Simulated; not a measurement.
# S3ZrCa, PBE: a self-consistent calculation at fixed positions

Program: an electronic-structure code (development build), plane waves with its own PAW datasets. The cell is a known structure type with other elements put in, at an estimated volume. It was generated, and needn't be a real material.

## Input

Lengths are in Å, energies in eV and positions fractional. Keys for the starting density, mixing and convergence are left out.

```yaml
crystal:
  lattice:
    - [4.718784, 0.0, 0.0]
    - [0.0, 4.718784, 0.0]
    - [0.0, 0.0, 4.718784]
  atoms:
    - { symbol: S, position: [0.5, 0.5, 0.0] }
    - { symbol: S, position: [0.0, 0.5, 0.5] }
    - { symbol: S, position: [0.5, 0.0, 0.5] }
    - { symbol: Zr, position: [0.5, 0.5, 0.5] }
    - { symbol: Ca, position: [0.0, 0.0, 0.0] }
kpoints:
  mp_grid: { grid: [4, 4, 4], shift: [0.5, 0.5, 0.5] }
magnetization:
  spin_polarized: false
scf:
  occupations: { method: cold, width: 0.0461 }
  lower_state_search: "off"
hamiltonian:
  pseudopotentials: { kind: paw }
  xc: pbe
basis:
  ecutwfc: 420
```

## Result

- Free energy: -8713.5041 eV per cell, -1742.7008 eV per atom (its zero depends on the PAW datasets)
- Energy extrapolated to zero smearing: -8713.5041 eV per cell
- Valence electrons: 40
- k-points at the start of the run: 4
- Spin: not polarised

Electrons near each atom are the smooth valence density's integral over a sphere (radii in Å: S 1.32, Zr 1.40, Ca 1.40). The spheres may overlap, only waves up to 11 Å⁻¹ are summed, and the values aren't ionic charges.

| Atom | Electrons |
|---|---|
| S 1 | 5.59 |
| S 2 | 5.59 |
| S 3 | 5.59 |
| Zr 4 | 10.63 |
| Ca 5 | 8.20 |

Long-wave Fourier components of the smooth valence density, as its integral over the cell times exp(-iG·r), in electrons:

| h k l | d, Å | Re | Im |
|---|---|---|---|
| 0 0 1 | 4.719 | -5.72 | 0.00 |
| 0 1 0 | 4.719 | -5.72 | 0.00 |
| 1 0 0 | 4.719 | -5.72 | 0.00 |
| 0 1 1 | 3.337 | 9.42 | 0.00 |
| 0 1 -1 | 3.337 | 9.42 | 0.00 |
| 1 0 1 | 3.337 | 9.42 | 0.00 |
| 1 0 -1 | 3.337 | 9.42 | 0.00 |
| 1 1 0 | 3.337 | 9.42 | 0.00 |
| 1 -1 0 | 3.337 | 9.42 | 0.00 |
| 1 1 1 | 2.724 | 6.57 | 0.00 |
| 1 1 -1 | 2.724 | 6.57 | 0.00 |
| 1 -1 1 | 2.724 | 6.57 | 0.00 |
| 1 -1 -1 | 2.724 | 6.57 | 0.00 |
| 0 0 2 | 2.359 | 13.4 | 0.00 |

This state isn't known to be the ground state.
